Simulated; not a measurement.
# W8, PBEsol: a self-consistent calculation at fixed positions

Program: an electronic-structure code (development build), plane waves with its own PAW datasets. The cell is disordered. It was generated, and needn't be a real material.

## Input

Lengths are in Å, energies in eV and positions fractional. Keys for the starting density, mixing and convergence are left out.

```yaml
crystal:
  lattice:
    - [5.866912, -0.785654, 0.911617]
    - [0.178231, 5.128102, -0.998395]
    - [0.298386, 0.598803, 4.974812]
  atoms:
    - { symbol: W, position: [0.37628, 0.477426, 0.973152] }
    - { symbol: W, position: [0.910747, 0.596634, 0.881555] }
    - { symbol: W, position: [0.303528, 0.922585, 0.771773] }
    - { symbol: W, position: [0.639016, 0.645382, 0.500369] }
    - { symbol: W, position: [0.098865, 0.759267, 0.342297] }
    - { symbol: W, position: [0.735449, 0.161895, 0.630191] }
    - { symbol: W, position: [0.243321, 0.32785, 0.492847] }
    - { symbol: W, position: [0.977629, 0.165081, 0.113573] }
kpoints:
  mp_grid: { grid: [3, 4, 4], shift: [0.0, 0.0, 0.0] }
magnetization:
  spin_polarized: false
scf:
  occupations: { method: tetrahedron }
  lower_state_search: "off"
hamiltonian:
  pseudopotentials: { kind: paw }
  xc: pbesol
basis:
  ecutwfc: 420
```

## Result

- Free energy: -82044.1510 eV per cell, -10255.5189 eV per atom (its zero depends on the PAW datasets)
- Valence electrons: 112
- k-points at the start of the run: 26
- Spin: not polarised

Electrons near each atom are the smooth valence density's integral over a sphere (radii in Å: W 1.40). The spheres may overlap, only waves up to 11 Å⁻¹ are summed, and the values aren't ionic charges.

| Atom | Electrons |
|---|---|
| W 1 | 12.56 |
| W 2 | 12.47 |
| W 3 | 12.65 |
| W 4 | 12.51 |
| W 5 | 12.56 |
| W 6 | 12.41 |
| W 7 | 12.55 |
| W 8 | 12.50 |

Long-wave Fourier components of the smooth valence density, as its integral over the cell times exp(-iG·r), in electrons:

| h k l | d, Å | Re | Im |
|---|---|---|---|
| 1 0 0 | 5.838 | 10.6 | -9.25 |
| 0 1 0 | 5.181 | -10.1 | 1.04 |
| 0 0 1 | 4.919 | -6.69 | 11.2 |
| 1 0 1 | 4.164 | 3.57 | -17.0 |
| 1 -1 0 | 4.113 | 4.73 | 0.64 |
| 1 1 0 | 3.674 | 6.12 | -0.86 |
| 0 1 -1 | 3.655 | -3.58 | -3.14 |
| 0 1 1 | 3.486 | -3.13 | -0.20 |
| 1 0 -1 | 3.457 | 11.1 | 6.86 |
| 1 -1 1 | 3.456 | 4.47 | -10.3 |
| 1 1 1 | 3.070 | 8.42 | -6.97 |
| 1 -1 -1 | 2.922 | -7.51 | 10.5 |
| 2 0 0 | 2.919 | -8.48 | 4.14 |
| 1 1 -1 | 2.832 | 0.14 | 3.61 |

This state isn't known to be the ground state.
